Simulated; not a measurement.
# Bi2Ba2S8B2, PBE: a self-consistent calculation at fixed positions

Program: an electronic-structure code (development build), plane waves with its own PAW datasets. The cell is strained, with displaced atoms. It was generated, and needn't be a real material.

## Input

Lengths are in Å, energies in eV and positions fractional. Keys for the starting density, mixing and convergence are left out.

```yaml
crystal:
  lattice:
    - [-0.000192, 6.02688, -0.000654]
    - [7.232663, -3.01367, 0.000688]
    - [1.466992, 0.000729, -7.145677]
  atoms:
    - { symbol: Bi, position: [0.444538, 0.900971, 0.261212] }
    - { symbol: Bi, position: [0.547642, 0.085312, 0.744027] }
    - { symbol: Ba, position: [0.824093, 0.639499, 0.698622] }
    - { symbol: Ba, position: [0.180236, 0.352439, 0.29907] }
    - { symbol: S, position: [0.337154, 0.687156, 0.548894] }
    - { symbol: S, position: [0.661623, 0.311516, 0.447299] }
    - { symbol: S, position: [0.954637, 0.925815, 0.322677] }
    - { symbol: S, position: [0.044924, 0.080394, 0.682512] }
    - { symbol: S, position: [0.618936, 0.724922, 0.06973] }
    - { symbol: S, position: [0.904633, 0.289161, 0.924896] }
    - { symbol: S, position: [0.388277, 0.276017, 0.92975] }
    - { symbol: S, position: [0.121062, 0.719472, 0.071598] }
    - { symbol: B, position: [0.906971, 0.795044, 0.154165] }
    - { symbol: B, position: [0.119783, 0.205617, 0.848079] }
kpoints:
  mp_grid: { grid: [3, 3, 3], shift: [0.0, 0.0, 0.0] }
magnetization:
  spin_polarized: false
scf:
  occupations: { method: fermi_dirac }
  lower_state_search: "off"
hamiltonian:
  pseudopotentials: { kind: paw }
  xc: pbe
basis:
  ecutwfc: 420
```

## Result

- Free energy: -44231.7686 eV per cell, -3159.4120 eV per atom (its zero depends on the PAW datasets)
- Energy extrapolated to zero smearing: -44231.7686 eV per cell
- Valence electrons: 104
- k-points at the start of the run: 14
- Spin: not polarised

Electrons near each atom are the smooth valence density's integral over a sphere (radii in Å: Bi 1.40, Ba 1.40, S 1.32, B 1.15). The spheres may overlap, only waves up to 11 Å⁻¹ are summed, and the values aren't ionic charges.

| Atom | Electrons |
|---|---|
| Bi 1 | 12.89 |
| Bi 2 | 12.78 |
| Ba 3 | 7.37 |
| Ba 4 | 7.38 |
| S 5 | 5.42 |
| S 6 | 5.35 |
| S 7 | 5.68 |
| S 8 | 5.73 |
| S 9 | 5.63 |
| S 10 | 5.58 |
| S 11 | 5.75 |
| S 12 | 5.65 |
| B 13 | 3.71 |
| B 14 | 3.96 |

Long-wave Fourier components of the smooth valence density, as the integral over the cell of the density times exp(-iG·r), in electrons:

| h k l | d, Å | Re | Im |
|---|---|---|---|
| 0 0 1 | 7.146 | 0.90 | 0.03 |
| 0 1 0 | 7.085 | 14.6 | 0.51 |
| 0 1 1 | 5.629 | 14.8 | -0.04 |
| 1 -1 0 | 5.546 | -9.78 | 0.35 |
| 1 0 0 | 5.546 | -8.62 | -1.37 |
| 0 1 -1 | 4.591 | -15.6 | -0.37 |
| 1 0 1 | 4.559 | -8.17 | -0.33 |
| 1 -1 -1 | 4.558 | -7.15 | 0.28 |
| 1 -1 1 | 4.224 | 11.8 | -0.21 |
| 1 0 -1 | 4.223 | 12.0 | -0.49 |
| 1 -2 0 | 3.718 | -10.3 | 1.67 |
| 1 1 0 | 3.717 | -10.8 | -1.11 |
| 0 0 2 | 3.573 | -17.2 | 0.91 |
| 0 2 0 | 3.542 | -11.0 | 0.74 |

This state isn't known to be the ground state.
